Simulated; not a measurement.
# Al4Cu2Mg2, r2SCAN: a self-consistent calculation at fixed positions

Program: an electronic-structure code (development build), plane waves with its own PAW datasets. The cell is strained, with displaced atoms. It was generated, and needn't be a real material.

## Input

Lengths are in Å, energies in eV and positions fractional. Keys for the starting density, mixing and convergence are left out.

```yaml
crystal:
  lattice:
    - [3.893849, -0.002364, 0.007309]
    - [1.949655, -4.444456, 0.013069]
    - [-0.012979, 0.014478, -6.884293]
  atoms:
    - { symbol: Al, position: [0.350404, 0.316589, 0.926382] }
    - { symbol: Al, position: [0.623667, 0.725567, 0.451131] }
    - { symbol: Al, position: [0.657055, 0.704204, 0.066673] }
    - { symbol: Al, position: [0.389615, 0.277119, 0.560111] }
    - { symbol: Cu, position: [0.777973, 0.471671, 0.750356] }
    - { symbol: Cu, position: [0.25432, 0.572586, 0.251992] }
    - { symbol: Mg, position: [0.035377, 0.88143, 0.740197] }
    - { symbol: Mg, position: [0.911167, 0.125241, 0.256336] }
kpoints:
  mp_grid: { grid: [5, 4, 3], shift: [0.5, 0.5, 0.5] }
magnetization:
  spin_polarized: false
scf:
  occupations: { method: fermi_dirac, width: 0.0384 }
  lower_state_search: "off"
hamiltonian:
  pseudopotentials: { kind: paw }
  xc: r2scan
basis:
  ecutwfc: 500
```

## Result

- Free energy: -19277.5786 eV per cell, -2409.6973 eV per atom (its zero depends on the PAW datasets)
- Energy extrapolated to zero smearing: -19277.5720 eV per cell
- Valence electrons: 70
- k-points at the start of the run: 30
- Spin: not polarised

Electrons near each atom are the smooth valence density's integral over a sphere (radii in Å: Al 1.40, Cu 1.40, Mg 1.40). The spheres may overlap, only waves up to 11 Å⁻¹ are summed, and the values aren't ionic charges.

| Atom | Electrons |
|---|---|
| Al 1 | 2.38 |
| Al 2 | 2.43 |
| Al 3 | 2.37 |
| Al 4 | 2.42 |
| Cu 5 | 19.16 |
| Cu 6 | 19.10 |
| Mg 7 | 9.14 |
| Mg 8 | 9.13 |

Long-wave Fourier components of the smooth valence density, as the integral over the cell of the density times exp(-iG·r), in electrons:

| h k l | d, Å | Re | Im |
|---|---|---|---|
| 0 0 1 | 6.884 | -1.29 | 0.23 |
| 0 1 0 | 4.443 | -21.0 | 4.24 |
| 0 1 -1 | 3.740 | -1.42 | 1.09 |
| 0 1 1 | 3.726 | -0.18 | -1.42 |
| 1 1 0 | 3.568 | 19.3 | 0.47 |
| 1 0 0 | 3.565 | 13.7 | 2.24 |
| 0 0 2 | 3.442 | -43.5 | 0.08 |
| 1 1 -1 | 3.175 | -22.9 | 7.41 |
| 1 0 -1 | 3.168 | 23.1 | -3.76 |
| 1 0 1 | 3.163 | -23.9 | 4.03 |
| 1 1 1 | 3.161 | 21.3 | -8.05 |
| 0 1 -2 | 2.727 | 15.4 | -2.75 |
| 0 1 2 | 2.716 | 17.1 | -4.02 |
| 1 1 -2 | 2.484 | -18.5 | -0.21 |

This state isn't known to be the ground state.
